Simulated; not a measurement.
# La4Co2O8, revPBE: a self-consistent calculation at fixed positions

Program: an electronic-structure code (development build), plane waves with its own PAW datasets. The cell is strained, with displaced atoms. It was generated, and needn't be a real material.

## Input

Lengths are in Å, energies in eV and positions fractional. Keys for the starting density, mixing and convergence are left out.

```yaml
crystal:
  lattice:
    - [-5.494185, 0.009673, -0.00762]
    - [0.00967, -5.474707, -0.01078]
    - [0.003874, 2.749677, 6.235798]
  atoms:
    - { symbol: La, position: [0.044995, 0.387781, 0.715777] }
    - { symbol: La, position: [0.49494, 0.881009, 0.752937] }
    - { symbol: La, position: [0.477436, 0.092284, 0.273604] }
    - { symbol: La, position: [0.966432, 0.648318, 0.313252] }
    - { symbol: Co, position: [0.946156, 0.955388, 0.965564] }
    - { symbol: Co, position: [0.480636, 0.505892, 0.980914] }
    - { symbol: O, position: [0.731486, 0.802282, 0.027755] }
    - { symbol: O, position: [0.280668, 0.717222, 0.008517] }
    - { symbol: O, position: [0.268508, 0.231228, 0.966902] }
    - { symbol: O, position: [0.737807, 0.246888, 0.026747] }
    - { symbol: O, position: [0.999045, 0.2033, 0.317164] }
    - { symbol: O, position: [0.512927, 0.600961, 0.295601] }
    - { symbol: O, position: [0.511194, 0.34139, 0.688021] }
    - { symbol: O, position: [0.053917, 0.820677, 0.680004] }
kpoints:
  mp_grid: { grid: [4, 4, 3], shift: [0.5, 0.5, 0.0] }
magnetization:
  spin_polarized: false
scf:
  occupations: { method: fermi_dirac }
  lower_state_search: "off"
hamiltonian:
  pseudopotentials: { kind: paw }
  xc: revpbe
basis:
  ecutwfc: 420
```

## Result

- Free energy: -39845.8286 eV per cell, -2846.1306 eV per atom (its zero depends on the PAW datasets)
- Energy extrapolated to zero smearing: -39845.7186 eV per cell
- Valence electrons: 126
- k-points at the start of the run: 24
- Spin: not polarised

Electrons near each atom are the smooth valence density's integral over a sphere (radii in Å: La 1.40, Co 1.39, O 0.95). The spheres may overlap, only waves up to 11 Å⁻¹ are summed, and the values aren't ionic charges.

| Atom | Electrons |
|---|---|
| La 1 | 8.28 |
| La 2 | 8.41 |
| La 3 | 8.32 |
| La 4 | 8.23 |
| Co 5 | 18.29 |
| Co 6 | 18.92 |
| O 7 | 5.96 |
| O 8 | 5.98 |
| O 9 | 5.72 |
| O 10 | 5.70 |
| O 11 | 5.61 |
| O 12 | 5.61 |
| O 13 | 5.67 |
| O 14 | 5.72 |

Long-wave Fourier components of the smooth valence density, as the integral over the cell of the density times exp(-iG·r), in electrons:

| h k l | d, Å | Re | Im |
|---|---|---|---|
| 0 0 1 | 6.230 | 38.7 | 4.45 |
| 1 0 0 | 5.494 | -4.28 | 0.40 |
| 0 1 -1 | 5.019 | 3.87 | 3.33 |
| 0 1 0 | 5.005 | -1.04 | 4.68 |
| 1 0 -1 | 4.127 | -12.7 | 2.21 |
| 1 0 1 | 4.115 | -1.41 | 4.70 |
| 1 -1 1 | 3.710 | 25.1 | 10.4 |
| 1 -1 0 | 3.708 | 22.1 | 3.28 |
| 1 1 -1 | 3.702 | 28.1 | 5.43 |
| 1 1 0 | 3.692 | 18.8 | 9.98 |
| 0 1 -2 | 3.315 | 0.87 | 2.01 |
| 0 1 1 | 3.303 | 1.97 | 5.80 |
| 0 0 2 | 3.115 | 12.8 | 8.68 |
| 1 1 -2 | 2.839 | 20.6 | 8.48 |

This state isn't known to be the ground state. Spin polarisation was switched off, and a magnetic state may lie much lower.
